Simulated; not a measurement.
# Ho2Sc2O8, PBE: a self-consistent calculation at fixed positions

Program: an electronic-structure code (development build), plane waves with its own PAW datasets. The cell is a known structure type with other elements put in, then strained and with its atoms displaced. It was generated, and needn't be a real material.

## Input

Lengths are in Å, energies in eV and positions fractional. Keys for the starting density, mixing and convergence are left out.

```yaml
crystal:
  lattice:
    - [-0.434536, 0.008366, 5.132009]
    - [5.339381, -0.050913, -0.029453]
    - [2.399816, 5.574238, 2.556142]
  atoms:
    - { symbol: Ho, position: [0.877301, 0.131946, 0.239418] }
    - { symbol: Ho, position: [0.121503, 0.865631, 0.756879] }
    - { symbol: Sc, position: [0.35387, 0.600087, 0.287551] }
    - { symbol: Sc, position: [0.645828, 0.39264, 0.713576] }
    - { symbol: O, position: [0.490387, 0.284021, 0.431743] }
    - { symbol: O, position: [0.068028, 0.776522, 0.439384] }
    - { symbol: O, position: [0.505347, 0.719293, 0.565129] }
    - { symbol: O, position: [0.930015, 0.216163, 0.566027] }
    - { symbol: O, position: [0.781662, 0.448642, 0.917762] }
    - { symbol: O, position: [0.294372, 0.136269, 0.917011] }
    - { symbol: O, position: [0.212531, 0.550125, 0.074867] }
    - { symbol: O, position: [0.705368, 0.860635, 0.084507] }
kpoints:
  mp_grid: { grid: [4, 4, 3], shift: [0.0, 0.0, 0.5] }
magnetization:
  spin_polarized: false
scf:
  occupations: { method: fermi_dirac }
  lower_state_search: "off"
hamiltonian:
  pseudopotentials: { kind: paw }
  xc: pbe
basis:
  ecutwfc: 420
```

## Result

- Free energy: -31453.7213 eV per cell, -2621.1434 eV per atom (its zero depends on the PAW datasets)
- Energy extrapolated to zero smearing: -31453.0475 eV per cell
- Valence electrons: 112
- k-points at the start of the run: 26
- Spin: not polarised

Electrons near each atom are the smooth valence density's integral over a sphere (radii in Å: Ho 1.40, Sc 1.40, O 0.95). The spheres may overlap, only waves up to 11 Å⁻¹ are summed, and the values aren't ionic charges.

| Atom | Electrons |
|---|---|
| Ho 1 | 18.84 |
| Ho 2 | 18.86 |
| Sc 3 | 10.72 |
| Sc 4 | 10.82 |
| O 5 | 5.60 |
| O 6 | 5.59 |
| O 7 | 5.58 |
| O 8 | 5.59 |
| O 9 | 5.64 |
| O 10 | 5.61 |
| O 11 | 5.61 |
| O 12 | 5.61 |

Long-wave Fourier components of the smooth valence density, as its integral over the cell times exp(-iG·r), in electrons:

| h k l | d, Å | Re | Im |
|---|---|---|---|
| 0 0 1 | 5.595 | -3.15 | 0.30 |
| 0 1 0 | 4.838 | 5.94 | -0.04 |
| 0 1 1 | 4.768 | -8.18 | -0.34 |
| 1 0 1 | 4.666 | 12.7 | 0.62 |
| 1 0 0 | 4.660 | 12.5 | 0.05 |
| 1 -1 0 | 3.869 | -0.51 | -0.03 |
| 1 1 1 | 3.536 | 0.20 | 0.22 |
| 1 -1 1 | 3.205 | 41.8 | -0.39 |
| 1 -1 -1 | 3.161 | -41.0 | 0.76 |
| 0 1 -1 | 3.081 | 8.87 | -0.32 |
| 0 1 2 | 3.027 | -7.82 | -0.56 |
| 1 0 2 | 3.019 | -3.04 | -1.43 |
| 1 0 -1 | 3.014 | -4.31 | 0.02 |
| 1 1 0 | 3.005 | 38.5 | 0.68 |

This state isn't known to be the ground state.
